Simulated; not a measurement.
# W, r2SCAN: a self-consistent calculation at fixed positions

Program: an electronic-structure code (development build), plane waves with its own PAW datasets. The cell matches entry 9006497 of the Crystallography Open Database, at 0.968 times its volume per atom.

## Input

Lengths are in Å, energies in eV and positions fractional. Keys for the starting density, mixing and convergence are left out.

```yaml
crystal:
  lattice:
    - [-1.57818617, 1.57818617, 1.57818617]
    - [1.57818617, -1.57818617, 1.57818617]
    - [1.57818617, 1.57818617, -1.57818617]
  atoms:
    - { symbol: W, position: [0.0, 0.0, 0.0] }
kpoints:
  mp_grid: { grid: [8, 8, 8], shift: [0.0, 0.0, 0.0] }
magnetization:
  spin_polarized: false
scf:
  occupations: { method: cold, width: 0.1957 }
  lower_state_search: "off"
hamiltonian:
  pseudopotentials: { kind: paw }
  xc: r2scan
basis:
  ecutwfc: 500
```

## Result

- Free energy: -10397.2980 eV per cell, -10397.2980 eV per atom (its zero depends on the PAW datasets)
- Energy extrapolated to zero smearing: -10397.3000 eV per cell
- Valence electrons: 14
- k-points at the start of the run: 29
- Spin: not polarised

Electrons near each atom are the smooth valence density's integral over a sphere (radii in Å: W 1.40). The spheres may overlap, only waves up to 11 Å⁻¹ are summed, and the values aren't ionic charges.

| Atom | Electrons |
|---|---|
| W 1 | 12.70 |

Long-wave Fourier components of the smooth valence density, as its integral over the cell times exp(-iG·r), in electrons:

| h k l | d, Å | Re | Im |
|---|---|---|---|
| 1 0 -1 | 2.232 | 4.76 | 0.00 |
| 1 -1 0 | 2.232 | 4.76 | 0.00 |
| 0 0 1 | 2.232 | 4.76 | 0.00 |
| 0 1 0 | 2.232 | 4.76 | 0.00 |
| 0 1 -1 | 2.232 | 4.76 | 0.00 |
| 1 0 0 | 2.232 | 4.76 | 0.00 |
| 1 -1 -1 | 1.578 | 2.11 | 0.00 |
| 1 1 -1 | 1.578 | 2.11 | 0.00 |
| 1 -1 1 | 1.578 | 2.11 | 0.00 |
| 2 -1 -1 | 1.289 | 1.00 | 0.00 |
| 0 1 1 | 1.289 | 1.00 | 0.00 |
| 0 1 -2 | 1.289 | 1.00 | 0.00 |
| 0 2 -1 | 1.289 | 1.00 | 0.00 |
| 1 0 1 | 1.289 | 1.00 | 0.00 |

This state isn't known to be the ground state.
